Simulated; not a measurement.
# Co4F8, PBE: a self-consistent calculation at fixed positions

Program: an electronic-structure code (development build), plane waves with its own PAW datasets. The cell is strained, with displaced atoms. It was generated, and needn't be a real material.

## Input

Lengths are in Å, energies in eV and positions fractional. Keys for the starting density, mixing and convergence are left out.

```yaml
crystal:
  lattice:
    - [4.686792, -0.00052, 0.005961]
    - [-0.00052, 4.665535, -0.000538]
    - [0.00808, -0.000729, 6.386396]
  atoms:
    - { symbol: Co, position: [0.991104, 0.005438, 0.985373] }
    - { symbol: Co, position: [0.991079, 0.030132, 0.506517] }
    - { symbol: Co, position: [0.487867, 0.504358, 0.233867] }
    - { symbol: Co, position: [0.51329, 0.489236, 0.73101] }
    - { symbol: F, position: [0.328466, 0.306292, 0.990551] }
    - { symbol: F, position: [0.307579, 0.319014, 0.489502] }
    - { symbol: F, position: [0.206004, 0.816632, 0.271895] }
    - { symbol: F, position: [0.177206, 0.81264, 0.762186] }
    - { symbol: F, position: [0.684191, 0.686241, 0.006773] }
    - { symbol: F, position: [0.669015, 0.684107, 0.507404] }
    - { symbol: F, position: [0.812355, 0.203401, 0.227821] }
    - { symbol: F, position: [0.829963, 0.188346, 0.758755] }
kpoints:
  mp_grid: { grid: [4, 4, 3], shift: [0.5, 0.0, 0.0] }
magnetization:
  spin_polarized: false
scf:
  occupations: { method: fermi_dirac }
  lower_state_search: "off"
hamiltonian:
  pseudopotentials: { kind: paw }
  xc: pbe
basis:
  ecutwfc: 420
```

## Result

- Free energy: -26965.3229 eV per cell, -2247.1102 eV per atom (its zero depends on the PAW datasets)
- Energy extrapolated to zero smearing: -26965.0901 eV per cell
- Valence electrons: 124
- k-points at the start of the run: 24
- Spin: not polarised

Electrons near each atom are the smooth valence density's integral over a sphere (radii in Å: Co 1.39, F 0.96). The spheres may overlap, only waves up to 11 Å⁻¹ are summed, and the values aren't ionic charges.

| Atom | Electrons |
|---|---|
| Co 1 | 16.89 |
| Co 2 | 16.52 |
| Co 3 | 16.79 |
| Co 4 | 16.74 |
| F 5 | 6.70 |
| F 6 | 6.70 |
| F 7 | 6.67 |
| F 8 | 6.69 |
| F 9 | 6.70 |
| F 10 | 6.71 |
| F 11 | 6.69 |
| F 12 | 6.75 |

Long-wave Fourier components of the smooth valence density, as the integral over the cell of the density times exp(-iG·r), in electrons:

| h k l | d, Å | Re | Im |
|---|---|---|---|
| 0 0 1 | 6.386 | 0.56 | 2.08 |
| 1 0 0 | 4.687 | -0.82 | 1.16 |
| 0 1 0 | 4.665 | -0.87 | -4.13 |
| 1 0 1 | 3.783 | -2.01 | 5.18 |
| 1 0 -1 | 3.774 | 2.86 | -1.64 |
| 0 1 -1 | 3.768 | 0.00 | -1.62 |
| 0 1 1 | 3.767 | 2.28 | 2.97 |
| 1 -1 0 | 3.307 | 57.8 | 4.02 |
| 1 1 0 | 3.306 | 59.4 | -3.04 |
| 0 0 2 | 3.193 | 0.77 | -2.48 |
| 1 -1 1 | 2.939 | 2.35 | 0.64 |
| 1 1 1 | 2.938 | 0.16 | 4.40 |
| 1 -1 -1 | 2.934 | -3.19 | -5.07 |
| 1 1 -1 | 2.934 | 0.40 | 0.79 |

This state isn't known to be the ground state. Spin polarisation was switched off, and a magnetic state may lie much lower.
